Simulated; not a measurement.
# Na2H8Al2Se4SnCdCu2, PBE: a self-consistent calculation at fixed positions

Program: an electronic-structure code (development build), plane waves with its own PAW datasets. The cell is a stack of two films. It was generated, and needn't be a real material.

## Input

Lengths are in Å, energies in eV and positions fractional. Keys for the starting density, mixing and convergence are left out.

```yaml
crystal:
  lattice:
    - [5.503762, 0.004356, -0.100015]
    - [2.746759, -6.355801, -0.093256]
    - [-0.201543, 0.074113, 10.875021]
  atoms:
    - { symbol: Na, position: [0.256737, 0.393787, 0.338383] }
    - { symbol: Na, position: [0.612003, 0.811574, 0.237686] }
    - { symbol: H, position: [0.853736, 0.456352, 0.21641] }
    - { symbol: H, position: [0.220488, 0.081051, 0.376828] }
    - { symbol: H, position: [0.711925, 0.329492, 0.028122] }
    - { symbol: H, position: [0.831407, 0.781762, 0.061361] }
    - { symbol: H, position: [0.01104, 0.725482, 0.369565] }
    - { symbol: H, position: [0.669334, 0.112296, 0.205153] }
    - { symbol: H, position: [0.319433, 0.578833, 0.186884] }
    - { symbol: H, position: [0.255791, 0.07031, 0.144729] }
    - { symbol: Al, position: [0.87595, 0.203954, 0.156482] }
    - { symbol: Al, position: [0.16403, 0.612639, 0.046938] }
    - { symbol: Se, position: [0.380995, 0.243694, 0.603854] }
    - { symbol: Se, position: [0.622489, 0.672884, 0.453537] }
    - { symbol: Se, position: [0.748676, 0.444449, 0.864068] }
    - { symbol: Se, position: [0.090927, 0.898867, 0.71112] }
    - { symbol: Sn, position: [0.448841, 0.567884, 0.670086] }
    - { symbol: Cd, position: [0.833908, 0.747506, 0.892605] }
    - { symbol: Cu, position: [0.779309, 0.95439, 0.550624] }
    - { symbol: Cu, position: [0.205523, 0.144958, 0.794823] }
kpoints:
  mp_grid: { grid: [4, 3, 2], shift: [0.0, 0.5, 0.0] }
magnetization:
  spin_polarized: false
scf:
  occupations: { method: fermi_dirac }
  lower_state_search: "off"
hamiltonian:
  pseudopotentials: { kind: paw }
  xc: pbe
basis:
  ecutwfc: 420
```

## Result

- Free energy: -53573.5595 eV per cell, -2678.6780 eV per atom (its zero depends on the PAW datasets)
- Energy extrapolated to zero smearing: -53573.4499 eV per cell
- Valence electrons: 168
- k-points at the start of the run: 14
- Spin: not polarised

Electrons near each atom are the smooth valence density's integral over a sphere (radii in Å: Na 1.40, H 0.66, Al 1.40, Se 1.40, Sn 1.40, Cd 1.40, Cu 1.40). The spheres may overlap, only waves up to 11 Å⁻¹ are summed, and the values aren't ionic charges.

| Atom | Electrons |
|---|---|
| Na 1 | 8.24 |
| Na 2 | 8.34 |
| H 3 | 0.64 |
| H 4 | 0.52 |
| H 5 | 0.66 |
| H 6 | 0.69 |
| H 7 | 0.53 |
| H 8 | 0.68 |
| H 9 | 0.65 |
| H 10 | 0.59 |
| Al 11 | 2.15 |
| Al 12 | 2.09 |
| Se 13 | 15.06 |
| Se 14 | 14.86 |
| Se 15 | 15.13 |
| Se 16 | 15.26 |
| Sn 17 | 12.35 |
| Cd 18 | 18.96 |
| Cu 19 | 18.37 |
| Cu 20 | 18.41 |

Long-wave Fourier components of the smooth valence density, as its integral over the cell times exp(-iG·r), in electrons:

| h k l | d, Å | Re | Im |
|---|---|---|---|
| 0 0 1 | 10.869 | -22.6 | 54.3 |
| 0 1 0 | 6.357 | 4.42 | 17.5 |
| 0 1 -1 | 5.521 | -17.8 | -11.7 |
| 0 1 1 | 5.455 | -5.54 | 11.0 |
| 0 0 2 | 5.434 | -13.5 | 9.64 |
| 1 0 0 | 5.052 | -5.90 | 15.6 |
| 1 1 0 | 5.045 | -20.6 | -1.55 |
| 1 1 -1 | 4.646 | -7.67 | -30.4 |
| 1 0 -1 | 4.632 | 16.0 | -6.67 |
| 1 0 1 | 4.533 | 32.2 | 20.7 |
| 1 1 1 | 4.509 | 1.34 | -7.08 |
| 0 1 -2 | 4.159 | 5.25 | 34.7 |
| 0 1 2 | 4.103 | -13.4 | -9.71 |
| 1 1 -2 | 3.772 | -39.3 | 44.4 |

This state isn't known to be the ground state.
